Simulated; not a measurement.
# Eu4Si8, PBE: a self-consistent calculation at fixed positions

Program: an electronic-structure code (development build), plane waves with its own PAW datasets. The cell is strained, with displaced atoms. It was generated, and needn't be a real material.

## Input

Lengths are in Å, energies in eV and positions fractional. Keys for the starting density, mixing and convergence are left out.

```yaml
crystal:
  lattice:
    - [-2.109152, 2.237757, 6.728109]
    - [4.246925, -0.028224, 0.017924]
    - [-0.056447, 8.445157, 0.141708]
  atoms:
    - { symbol: Eu, position: [4.8e-05, 0.026778, 0.996178] }
    - { symbol: Eu, position: [0.012188, 0.998529, 0.496039] }
    - { symbol: Eu, position: [0.488139, 0.243382, 0.628955] }
    - { symbol: Eu, position: [0.504037, 0.250703, 0.122781] }
    - { symbol: Si, position: [0.812586, 0.411775, 0.295646] }
    - { symbol: Si, position: [0.832236, 0.411636, 0.801231] }
    - { symbol: Si, position: [0.319277, 0.669335, 0.923159] }
    - { symbol: Si, position: [0.321132, 0.655208, 0.428827] }
    - { symbol: Si, position: [0.661641, 0.817606, 0.324601] }
    - { symbol: Si, position: [0.684148, 0.838212, 0.840899] }
    - { symbol: Si, position: [0.194219, 0.616353, 0.191025] }
    - { symbol: Si, position: [0.166488, 0.57181, 0.714184] }
kpoints:
  mp_grid: { grid: [3, 5, 3], shift: [0.0, 0.0, 0.0] }
magnetization:
  spin_polarized: false
scf:
  occupations: { method: fermi_dirac }
  lower_state_search: "off"
hamiltonian:
  pseudopotentials: { kind: paw }
  xc: pbe
basis:
  ecutwfc: 420
```

## Result

- Free energy: -40133.0321 eV per cell, -3344.4193 eV per atom (its zero depends on the PAW datasets)
- Energy extrapolated to zero smearing: -40131.4623 eV per cell
- Valence electrons: 100
- k-points at the start of the run: 23
- Spin: not polarised

Electrons near each atom are the smooth valence density's integral over a sphere (radii in Å: Eu 1.40, Si 1.40). The spheres may overlap, only waves up to 11 Å⁻¹ are summed, and the values aren't ionic charges.

| Atom | Electrons |
|---|---|
| Eu 1 | 14.83 |
| Eu 2 | 14.78 |
| Eu 3 | 14.79 |
| Eu 4 | 14.84 |
| Si 5 | 3.48 |
| Si 6 | 3.66 |
| Si 7 | 3.69 |
| Si 8 | 3.63 |
| Si 9 | 3.60 |
| Si 10 | 3.54 |
| Si 11 | 3.59 |
| Si 12 | 3.71 |

Long-wave Fourier components of the smooth valence density, as its integral over the cell times exp(-iG·r), in electrons:

| h k l | d, Å | Re | Im |
|---|---|---|---|
| 0 0 1 | 7.974 | 1.27 | 0.45 |
| 1 0 0 | 6.699 | -0.19 | -2.06 |
| 1 0 1 | 6.240 | 1.08 | 2.92 |
| 1 0 -1 | 4.457 | -1.10 | 1.21 |
| 1 0 2 | 4.065 | 16.6 | 17.6 |
| 0 1 0 | 4.058 | 17.4 | -18.9 |
| 1 -1 0 | 4.038 | 17.2 | -16.5 |
| 0 0 2 | 3.987 | 17.6 | -16.1 |
| 1 -1 1 | 3.780 | -1.01 | 2.97 |
| 0 1 1 | 3.748 | 0.42 | -1.77 |
| 2 0 1 | 3.531 | -1.76 | 0.75 |
| 0 1 -1 | 3.499 | -1.11 | -2.16 |
| 1 -1 -1 | 3.447 | -0.76 | 2.34 |
| 2 0 0 | 3.349 | 34.7 | -0.64 |

This state isn't known to be the ground state.
